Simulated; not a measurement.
# Cl6ZrV, PBE +U with spin-orbit coupling: a self-consistent calculation at fixed positions

Program: an electronic-structure code (development build), plane waves with its own PAW datasets. The cell is a known structure type with other elements put in, then strained and with its atoms displaced. It was generated, and needn't be a real material.

## Input

Lengths are in Å, energies in eV and positions fractional. Keys for the starting density, mixing and convergence are left out.

```yaml
crystal:
  lattice:
    - [-0.02319, 5.233568, 5.191075]
    - [5.165377, -0.013382, 5.181268]
    - [5.160727, 5.219111, -0.008732]
  atoms:
    - { symbol: Cl, position: [0.235779, 0.79034, 0.233871] }
    - { symbol: Cl, position: [0.251738, 0.750784, 0.721624] }
    - { symbol: Cl, position: [0.742175, 0.233862, 0.768433] }
    - { symbol: Cl, position: [0.767166, 0.272053, 0.238444] }
    - { symbol: Cl, position: [0.253673, 0.254443, 0.732566] }
    - { symbol: Cl, position: [0.755602, 0.761053, 0.218705] }
    - { symbol: Zr, position: [0.997201, 0.007765, 0.002017] }
    - { symbol: V, position: [0.501855, 0.457354, 0.499038], spin: 2, spin_axis: [0.23187, -0.72143, 0.65252] }
kpoints:
  mp_grid: { grid: [3, 3, 3], shift: [0.0, 0.5, 0.5] }
magnetization:
  noncollinear: true
  spin_orbit: true
scf:
  occupations: { method: fermi_dirac, width: 0.0185 }
hamiltonian:
  pseudopotentials: { kind: paw_fr }
  xc: pbe
  hubbard:
    projectors: all-electron-ortho-atomic
    sites: [{ species: V, l: d, u_eff: 6.66 }]
basis:
  ecutwfc: 420
```

## Result

- Free energy: -13583.1972 eV per cell, -1697.8997 eV per atom (its zero depends on the PAW datasets)
- Energy extrapolated to zero smearing: -13583.1972 eV per cell
- Valence electrons: 67
- k-points at the start of the run: 27
- Spin: spinor wavefunctions
- Total spin moment of the cell: about (0.7, -2.2, 2.0) μB

Electrons near each atom are the smooth valence density's integral over a sphere (radii in Å: Cl 1.28, Zr 1.40, V 1.40). The spheres may overlap, only waves up to 11 Å⁻¹ are summed, and the values aren't ionic charges. The spin moments are the program's own, under a smooth weight round each atom that overlaps its neighbours', so an atom can show some of a neighbour's spin and they needn't add up to the total.

| Atom | Electrons | Spin moment (x, y, z), μB |
|---|---|---|
| Cl 1 | 6.21 | 0.00, 0.00, 0.00 |
| Cl 2 | 6.18 | 0.00, 0.00, 0.00 |
| Cl 3 | 6.21 | 0.00, 0.00, 0.00 |
| Cl 4 | 6.27 | 0.01, -0.03, 0.02 |
| Cl 5 | 6.27 | 0.01, -0.02, 0.02 |
| Cl 6 | 6.19 | 0.00, 0.00, 0.00 |
| Zr 7 | 9.66 | 0.00, 0.00, 0.00 |
| V 8 | 11.65 | 0.57, -1.76, 1.60 |

Eigenvalues of the Hubbard occupation matrices (spin and orbital together):

- V 8 3d: 0.02 0.02 0.03 0.06 0.07 0.09 0.11 0.99 0.99 0.99

Long-wave Fourier components of the smooth valence density, as its integral over the cell times exp(-iG·r), in electrons:

| h k l | d, Å | Re | Im |
|---|---|---|---|
| 1 0 0 | 6.022 | -0.80 | 0.25 |
| 0 1 0 | 6.007 | 0.26 | -3.46 |
| 0 0 1 | 6.000 | -0.52 | -0.10 |
| 1 1 1 | 5.986 | -4.07 | -3.16 |
| 1 0 1 | 5.233 | 30.5 | 1.39 |
| 1 1 0 | 5.191 | 29.8 | 1.84 |
| 0 1 1 | 5.175 | 29.9 | 1.97 |
| 1 -1 0 | 3.689 | 7.19 | -3.35 |
| 2 1 1 | 3.686 | 6.80 | 0.72 |
| 0 1 -1 | 3.685 | 7.44 | 2.90 |
| 1 0 -1 | 3.671 | 7.50 | 4.02 |
| 1 1 2 | 3.670 | 6.97 | 3.17 |
| 1 2 1 | 3.658 | 5.92 | 3.78 |
| 2 0 1 | 3.156 | -2.83 | 0.09 |

This state isn't known to be the ground state.
